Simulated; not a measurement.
# Te4Au2Cl2, r2SCAN: a self-consistent calculation at fixed positions

Program: an electronic-structure code (development build), plane waves with its own PAW datasets. The cell is strained, with displaced atoms. It was generated, and needn't be a real material.

## Input

Lengths are in Å, energies in eV and positions fractional. Keys for the starting density, mixing and convergence are left out.

```yaml
crystal:
  lattice:
    - [4.024771, 0.016993, -0.010375]
    - [1.987304, -5.956073, -0.039836]
    - [0.022642, -0.051229, -8.789357]
  atoms:
    - { symbol: Te, position: [0.624155, 0.78675, 0.944709] }
    - { symbol: Te, position: [0.394597, 0.218449, 0.451702] }
    - { symbol: Te, position: [0.378004, 0.210599, 0.060671] }
    - { symbol: Te, position: [0.629867, 0.776254, 0.561347] }
    - { symbol: Au, position: [0.102437, 0.832541, 0.748047] }
    - { symbol: Au, position: [0.912539, 0.176142, 0.250689] }
    - { symbol: Cl, position: [0.852263, 0.322496, 0.759083] }
    - { symbol: Cl, position: [0.171745, 0.681653, 0.248302] }
kpoints:
  mp_grid: { grid: [5, 3, 2], shift: [0.5, 0.0, 0.5] }
magnetization:
  spin_polarized: false
scf:
  occupations: { method: cold, width: 0.0195 }
  lower_state_search: "off"
hamiltonian:
  pseudopotentials: { kind: paw }
  xc: r2scan
basis:
  ecutwfc: 500
```

## Result

- Free energy: -56475.7240 eV per cell, -7059.4655 eV per atom (its zero depends on the PAW datasets)
- Energy extrapolated to zero smearing: -56475.7240 eV per cell
- Valence electrons: 116
- k-points at the start of the run: 15
- Spin: not polarised

Electrons near each atom are the smooth valence density's integral over a sphere (radii in Å: Te 1.40, Au 1.40, Cl 1.28). The spheres may overlap, only waves up to 11 Å⁻¹ are summed, and the values aren't ionic charges.

| Atom | Electrons |
|---|---|
| Te 1 | 14.07 |
| Te 2 | 14.04 |
| Te 3 | 14.10 |
| Te 4 | 14.08 |
| Au 5 | 18.00 |
| Au 6 | 17.98 |
| Cl 7 | 6.17 |
| Cl 8 | 6.17 |

Long-wave Fourier components of the smooth valence density, as its integral over the cell times exp(-iG·r), in electrons:

| h k l | d, Å | Re | Im |
|---|---|---|---|
| 0 0 1 | 8.789 | -0.03 | 0.65 |
| 0 1 0 | 5.964 | 21.8 | -0.23 |
| 0 1 1 | 4.962 | -33.8 | 0.63 |
| 0 1 -1 | 4.909 | 35.7 | -0.36 |
| 0 0 2 | 4.394 | -3.82 | -1.88 |
| 1 0 0 | 3.823 | -4.40 | -0.10 |
| 1 1 0 | 3.804 | -7.04 | -1.21 |
| 0 1 2 | 3.558 | -1.69 | -0.84 |
| 0 1 -2 | 3.518 | -2.53 | 0.27 |
| 1 0 1 | 3.507 | -1.80 | -0.65 |
| 1 0 -1 | 3.504 | 2.81 | -0.39 |
| 1 1 1 | 3.502 | 2.06 | -1.76 |
| 1 1 -1 | 3.480 | -4.04 | -1.07 |
| 0 2 0 | 2.982 | -51.3 | -0.02 |

This state isn't known to be the ground state.
